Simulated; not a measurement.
# Ta4As4, a composed functional: a self-consistent calculation at fixed positions

Program: an electronic-structure code (development build), plane waves with its own PAW datasets. The cell is a crystal's, with a point defect. It was generated, and needn't be a real material.

## Input

Lengths are in Å, energies in eV and positions fractional. Keys for the starting density, mixing and convergence are left out.

```yaml
crystal:
  lattice:
    - [-0.007449, 0.048366, 3.470614]
    - [4.920175, -4.939102, 1.655582]
    - [4.910676, 4.922153, -1.676863]
  atoms:
    - { symbol: Ta, position: [0.993647, 0.995266, 0.009172] }
    - { symbol: As, position: [0.266986, 0.76743, 0.322569] }
    - { symbol: As, position: [0.036158, 0.68135, 0.774439] }
    - { symbol: As, position: [0.775343, 0.258195, 0.671945] }
    - { symbol: As, position: [0.983905, 0.35267, 0.237924] }
    - { symbol: Ta, position: [0.375819, 0.932247, 0.7026] }
    - { symbol: Ta, position: [0.614503, 0.054636, 0.316209] }
    - { symbol: Ta, position: [0.708458, 0.701063, 0.085119] }
kpoints:
  mp_grid: { grid: [5, 3, 3], shift: [0.0, 0.0, 0.0] }
magnetization:
  spin_polarized: false
scf:
  occupations: { method: gaussian, width: 0.1621 }
  lower_state_search: "off"
hamiltonian:
  pseudopotentials: { kind: paw }
  xc: { exchange: slater, correlation: lda }
basis:
  ecutwfc: 420
```

## Result

- Free energy: -57825.1339 eV per cell, -7228.1417 eV per atom (its zero depends on the PAW datasets)
- Energy extrapolated to zero smearing: -57825.0943 eV per cell
- Valence electrons: 112
- k-points at the start of the run: 23
- Spin: not polarised

Electrons near each atom are the smooth valence density's integral over a sphere (radii in Å: Ta 1.40, As 1.40). The spheres may overlap, only waves up to 11 Å⁻¹ are summed, and the values aren't ionic charges.

| Atom | Electrons |
|---|---|
| Ta 1 | 11.51 |
| As 2 | 14.58 |
| As 3 | 14.33 |
| As 4 | 13.84 |
| As 5 | 14.00 |
| Ta 6 | 11.31 |
| Ta 7 | 11.27 |
| Ta 8 | 11.53 |

Long-wave Fourier components of the smooth valence density, as its integral over the cell times exp(-iG·r), in electrons:

| h k l | d, Å | Re | Im |
|---|---|---|---|
| 0 1 0 | 6.990 | 15.5 | 13.4 |
| 0 0 1 | 6.966 | 3.77 | -6.25 |
| 0 1 -1 | 4.953 | 0.41 | 8.39 |
| 0 1 1 | 4.915 | -1.77 | 11.5 |
| 0 2 0 | 3.495 | -19.5 | 2.95 |
| 0 0 2 | 3.483 | -34.4 | -5.07 |
| 1 0 0 | 3.303 | 16.3 | 5.53 |
| 1 0 -1 | 3.276 | 13.9 | 2.46 |
| 1 1 0 | 3.267 | 8.02 | -6.87 |
| 1 1 -1 | 3.247 | 3.00 | -6.97 |
| 0 2 -1 | 3.134 | -1.20 | -2.58 |
| 0 1 -2 | 3.127 | 17.7 | -2.07 |
| 0 2 1 | 3.114 | 14.4 | -6.26 |
| 0 1 2 | 3.108 | -5.50 | 4.31 |

This state isn't known to be the ground state.
